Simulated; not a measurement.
# Te4V3, PBEsol: a self-consistent calculation at fixed positions

Program: an electronic-structure code (development build), plane waves with its own PAW datasets. The cell is strained, with displaced atoms. It was generated, and needn't be a real material.

## Input

Lengths are in Å, energies in eV and positions fractional. Keys for the starting density, mixing and convergence are left out.

```yaml
crystal:
  lattice:
    - [0.011893, 3.663496, 0.021583]
    - [6.939738, -1.809181, 0.032997]
    - [2.954113, -0.024896, -5.901603]
  atoms:
    - { symbol: Te, position: [0.011086, 0.187535, 0.589091] }
    - { symbol: Te, position: [0.91491, 0.775789, 0.482743] }
    - { symbol: V, position: [0.012256, 0.996626, 0.014324] }
    - { symbol: Te, position: [0.670937, 0.265363, 0.028089] }
    - { symbol: Te, position: [0.312073, 0.724926, 0.944485] }
    - { symbol: V, position: [0.199852, 0.468417, 0.708144] }
    - { symbol: V, position: [0.788795, 0.559531, 0.250647] }
kpoints:
  mp_grid: { grid: [5, 3, 3], shift: [0.0, 0.5, 0.0] }
magnetization:
  spin_polarized: false
scf:
  occupations: { method: fermi_dirac }
  lower_state_search: "off"
hamiltonian:
  pseudopotentials: { kind: paw }
  xc: pbesol
basis:
  ecutwfc: 420
```

## Result

- Free energy: -36262.0335 eV per cell, -5180.2905 eV per atom (its zero depends on the PAW datasets)
- Energy extrapolated to zero smearing: -36261.8838 eV per cell
- Valence electrons: 103
- k-points at the start of the run: 23
- Spin: not polarised

Electrons near each atom are the smooth valence density's integral over a sphere (radii in Å: Te 1.40, V 1.40). The spheres may overlap, only waves up to 11 Å⁻¹ are summed, and the values aren't ionic charges.

| Atom | Electrons |
|---|---|
| Te 1 | 14.28 |
| Te 2 | 14.27 |
| V 3 | 12.34 |
| Te 4 | 14.31 |
| Te 5 | 14.32 |
| V 6 | 12.45 |
| V 7 | 12.20 |

Long-wave Fourier components of the smooth valence density, as the integral over the cell of the density times exp(-iG·r), in electrons:

| h k l | d, Å | Re | Im |
|---|---|---|---|
| 0 1 0 | 6.230 | -6.47 | 2.95 |
| 0 0 1 | 5.920 | 9.43 | 6.61 |
| 0 1 1 | 5.742 | 11.9 | -1.77 |
| 0 1 -1 | 3.575 | -2.35 | -2.60 |
| 1 0 0 | 3.525 | 25.2 | 3.62 |
| 1 -1 0 | 3.504 | 2.97 | 0.10 |
| 0 2 1 | 3.458 | -0.36 | -2.38 |
| 0 1 2 | 3.297 | 4.34 | 1.35 |
| 1 -1 -1 | 3.212 | 8.26 | -0.99 |
| 1 0 1 | 3.193 | 4.94 | 0.62 |
| 0 2 0 | 3.115 | -12.2 | -7.14 |
| 0 0 2 | 2.960 | 21.6 | -9.21 |
| 1 0 -1 | 2.888 | -35.8 | -6.01 |
| 0 2 2 | 2.871 | -32.6 | -1.04 |

This state isn't known to be the ground state.
